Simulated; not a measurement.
# SmAl2Si2, a composed functional: a self-consistent calculation at fixed positions

Program: an electronic-structure code (development build), plane waves with its own PAW datasets. The cell is strained, with displaced atoms. It was generated, and needn't be a real material.

## Input

Lengths are in Å, energies in eV and positions fractional. Keys for the starting density, mixing and convergence are left out.

```yaml
crystal:
  lattice:
    - [4.268247, -0.003849, 0.02599]
    - [-2.137457, 3.663543, 0.006077]
    - [0.041582, 0.035235, 6.656763]
  atoms:
    - { symbol: Sm, position: [0.005086, 0.985163, 0.972097] }
    - { symbol: Al, position: [0.291928, 0.640029, 0.619809] }
    - { symbol: Al, position: [0.723438, 0.38247, 0.370615] }
    - { symbol: Si, position: [0.334658, 0.678842, 0.267714] }
    - { symbol: Si, position: [0.702299, 0.296924, 0.693372] }
kpoints:
  mp_grid: { grid: [5, 5, 3], shift: [0.0, 0.5, 0.0] }
magnetization:
  spin_polarized: false
scf:
  occupations: { method: fermi_dirac }
  lower_state_search: standard
hamiltonian:
  pseudopotentials: { kind: paw }
  xc: { exchange: r2scan, correlation: pbesol }
basis:
  ecutwfc: 500
```

## Result

- Free energy: -10633.0459 eV per cell, -2126.6092 eV per atom (its zero depends on the PAW datasets)
- Energy extrapolated to zero smearing: -10632.9765 eV per cell
- Valence electrons: 30
- k-points at the start of the run: 38
- Spin: not polarised

Electrons near each atom are the smooth valence density's integral over a sphere (radii in Å: Sm 1.40, Al 1.40, Si 1.40). The spheres may overlap, only waves up to 11 Å⁻¹ are summed, and the values aren't ionic charges.

| Atom | Electrons |
|---|---|
| Sm 1 | 13.68 |
| Al 2 | 2.40 |
| Al 3 | 2.40 |
| Si 4 | 3.60 |
| Si 5 | 3.82 |

Long-wave Fourier components of the smooth valence density, as the integral over the cell of the density times exp(-iG·r), in electrons:

| h k l | d, Å | Re | Im |
|---|---|---|---|
| 0 0 1 | 6.656 | 9.00 | 2.12 |
| 1 -1 0 | 3.691 | 6.49 | -0.80 |
| 1 0 0 | 3.684 | 8.45 | -0.12 |
| 0 1 0 | 3.662 | 7.52 | 0.91 |
| 0 0 2 | 3.328 | 6.37 | 2.63 |
| 1 0 1 | 3.245 | 8.03 | 1.30 |
| 1 -1 1 | 3.235 | 11.5 | 0.28 |
| 0 1 1 | 3.223 | 11.7 | 3.02 |
| 1 -1 -1 | 3.220 | 8.80 | -2.30 |
| 1 0 -1 | 3.202 | 10.9 | -2.52 |
| 0 1 -1 | 3.194 | 8.18 | -0.74 |
| 1 0 2 | 2.490 | 7.38 | 2.34 |
| 1 -1 2 | 2.478 | 7.34 | 1.65 |
| 0 1 2 | 2.476 | 6.32 | 2.98 |

This state isn't known to be the ground state. Spin polarisation was switched off, and a magnetic state may lie much lower.
